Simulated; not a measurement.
# Cs2Te6Y2Zn2, a composed functional: a self-consistent calculation at fixed positions

Program: an electronic-structure code (development build), plane waves with its own PAW datasets. The cell is a known structure type with other elements put in, at an estimated volume. It was generated, and needn't be a real material.

## Input

Lengths are in Å, energies in eV and positions fractional. Keys for the starting density, mixing and convergence are left out.

```yaml
crystal:
  lattice:
    - [4.366135, 0.0, 0.0]
    - [2.183068, -8.337348, 0.0]
    - [0.0, 0.0, -11.522827]
  atoms:
    - { symbol: Cs, position: [0.74095, 0.5181, 0.75] }
    - { symbol: Cs, position: [0.25905, 0.4819, 0.25] }
    - { symbol: Te, position: [0.3813, 0.2374, 0.9422] }
    - { symbol: Te, position: [0.6187, 0.7626, 0.4422] }
    - { symbol: Te, position: [0.6187, 0.7626, 0.0578] }
    - { symbol: Te, position: [0.3813, 0.2374, 0.5578] }
    - { symbol: "Y", position: [0.0, 0.0, 0.0] }
    - { symbol: "Y", position: [0.0, 0.0, 0.5] }
    - { symbol: Te, position: [0.05435, 0.8913, 0.75] }
    - { symbol: Te, position: [0.94565, 0.1087, 0.25] }
    - { symbol: Zn, position: [0.45945, 0.0811, 0.75] }
    - { symbol: Zn, position: [0.54055, 0.9189, 0.25] }
kpoints:
  mp_grid: { grid: [4, 2, 2], shift: [0.5, 0.5, 0.5] }
magnetization:
  spin_polarized: false
scf:
  occupations: { method: gaussian, width: 0.2844 }
  lower_state_search: "off"
hamiltonian:
  pseudopotentials: { kind: paw }
  xc: { exchange: r2scan, correlation: pbe }
basis:
  ecutwfc: 500
```

## Result

- Free energy: -67722.4473 eV per cell, -5643.5373 eV per atom (its zero depends on the PAW datasets)
- Energy extrapolated to zero smearing: -67722.4473 eV per cell
- Valence electrons: 160
- k-points at the start of the run: 4
- Spin: not polarised

Electrons near each atom are the smooth valence density's integral over a sphere (radii in Å: Cs 1.40, Te 1.40, Y 1.40, Zn 1.40). The spheres may overlap, only waves up to 11 Å⁻¹ are summed, and the values aren't ionic charges.

| Atom | Electrons |
|---|---|
| Cs 1 | 6.70 |
| Cs 2 | 6.70 |
| Te 3 | 14.28 |
| Te 4 | 14.28 |
| Te 5 | 14.28 |
| Te 6 | 14.28 |
| Y 7 | 8.80 |
| Y 8 | 8.80 |
| Te 9 | 14.29 |
| Te 10 | 14.29 |
| Zn 11 | 11.30 |
| Zn 12 | 11.30 |

Long-wave Fourier components of the smooth valence density, as its integral over the cell times exp(-iG·r), in electrons:

| h k l | d, Å | Re | Im |
|---|---|---|---|
| 0 1 0 | 8.337 | 51.7 | 0.00 |
| 0 1 1 | 6.755 | 11.4 | 0.00 |
| 0 1 -1 | 6.755 | -11.4 | 0.00 |
| 0 0 2 | 5.761 | -3.28 | 0.00 |
| 0 1 2 | 4.740 | -8.13 | 0.00 |
| 0 1 -2 | 4.740 | -8.13 | 0.00 |
| 1 0 0 | 4.224 | -18.0 | 0.00 |
| 1 1 0 | 4.224 | -18.0 | 0.00 |
| 0 2 0 | 4.169 | -8.72 | 0.00 |
| 1 1 1 | 3.966 | -14.6 | 0.00 |
| 1 1 -1 | 3.966 | 14.6 | 0.00 |
| 1 0 1 | 3.966 | 14.6 | 0.00 |
| 1 0 -1 | 3.966 | -14.6 | 0.00 |
| 0 2 1 | 3.920 | -1.75 | 0.00 |

This state isn't known to be the ground state.
